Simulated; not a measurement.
# Ni2ErSb, PBE: a self-consistent calculation at fixed positions

Program: an electronic-structure code (development build), plane waves with its own PAW datasets. The cell is a known structure type with other elements put in, at an estimated volume. It was generated, and needn't be a real material.

## Input

Lengths are in Å, energies in eV and positions fractional. Keys for the starting density, mixing and convergence are left out.

```yaml
crystal:
  lattice:
    - [0.0, 3.26134065, 3.26134065]
    - [3.26134065, 0.0, 3.26134065]
    - [3.26134065, 3.26134065, 0.0]
  atoms:
    - { symbol: Ni, position: [0.25, 0.25, 0.25], spin: 2, spin_axis: [1.0, 0.0, 0.0] }
    - { symbol: Ni, position: [0.75, 0.75, 0.75], spin: 2, spin_axis: [1.0, 0.0, 0.0] }
    - { symbol: Er, position: [0.0, 0.0, 0.0], spin: 3, spin_axis: [1.0, 0.0, 0.0] }
    - { symbol: Sb, position: [0.5, 0.5, 0.5] }
kpoints:
  mp_grid: { grid: [5, 5, 5], shift: [0.0, 0.0, 0.0] }
magnetization:
  noncollinear: true
  spin_orbit: false
  spin_spiral: { q: [0.4, -0.308, -0.12] }
scf:
  occupations: { method: fermi_dirac, width: 0.1139 }
hamiltonian:
  pseudopotentials: { kind: paw }
  xc: pbe
basis:
  ecutwfc: 420
```

## Result

- Free energy: -30252.8996 eV per cell, -7563.2249 eV per atom (its zero depends on the PAW datasets)
- Energy extrapolated to zero smearing: -30252.7821 eV per cell
- Valence electrons: 73
- k-points at the start of the run: 63
- Spin: spinor wavefunctions

Electrons near each atom are the smooth valence density's integral over a sphere (radii in Å: Ni 1.38, Er 1.40, Sb 1.40). The spheres may overlap, only waves up to 11 Å⁻¹ are summed, and the values aren't ionic charges. The spin moments are the program's own, under a smooth weight round each atom that overlaps its neighbours', so an atom can show some of a neighbour's spin and they needn't add up to the total. Each is in the spiral's frame at its atom.

| Atom | Electrons | Spin moment (x, y, z), μB |
|---|---|---|
| Ni 1 | 17.52 | 0.01, -0.01, 0.00 |
| Ni 2 | 17.52 | 0.01, 0.01, 0.00 |
| Er 3 | 20.11 | 2.54, 0.00, 0.00 |
| Sb 4 | 13.18 | 0.00, 0.00, 0.00 |

Long-wave Fourier components of the smooth valence density, as the integral over the cell of the density times exp(-iG·r), in electrons:

| h k l | d, Å | Re | Im |
|---|---|---|---|
| 0 1 0 | 3.766 | 6.03 | 0.00 |
| 1 0 0 | 3.766 | 6.03 | 0.00 |
| 1 1 1 | 3.766 | 6.03 | 0.00 |
| 0 0 1 | 3.766 | 6.03 | 0.00 |
| 0 1 1 | 3.261 | -3.65 | 0.00 |
| 1 0 1 | 3.261 | -3.65 | 0.00 |
| 1 1 0 | 3.261 | -3.65 | 0.00 |
| 1 -1 0 | 2.306 | 42.0 | 0.00 |
| 0 1 -1 | 2.306 | 42.0 | 0.00 |
| 1 0 -1 | 2.306 | 42.0 | 0.00 |
| 1 1 2 | 2.306 | 42.0 | 0.00 |
| 1 2 1 | 2.306 | 42.0 | 0.00 |
| 2 1 1 | 2.306 | 42.0 | 0.00 |
| 0 2 1 | 1.967 | 4.26 | 0.00 |

This state isn't known to be the ground state. An open f shell has many self-consistent states, and a run often ends in a higher one.
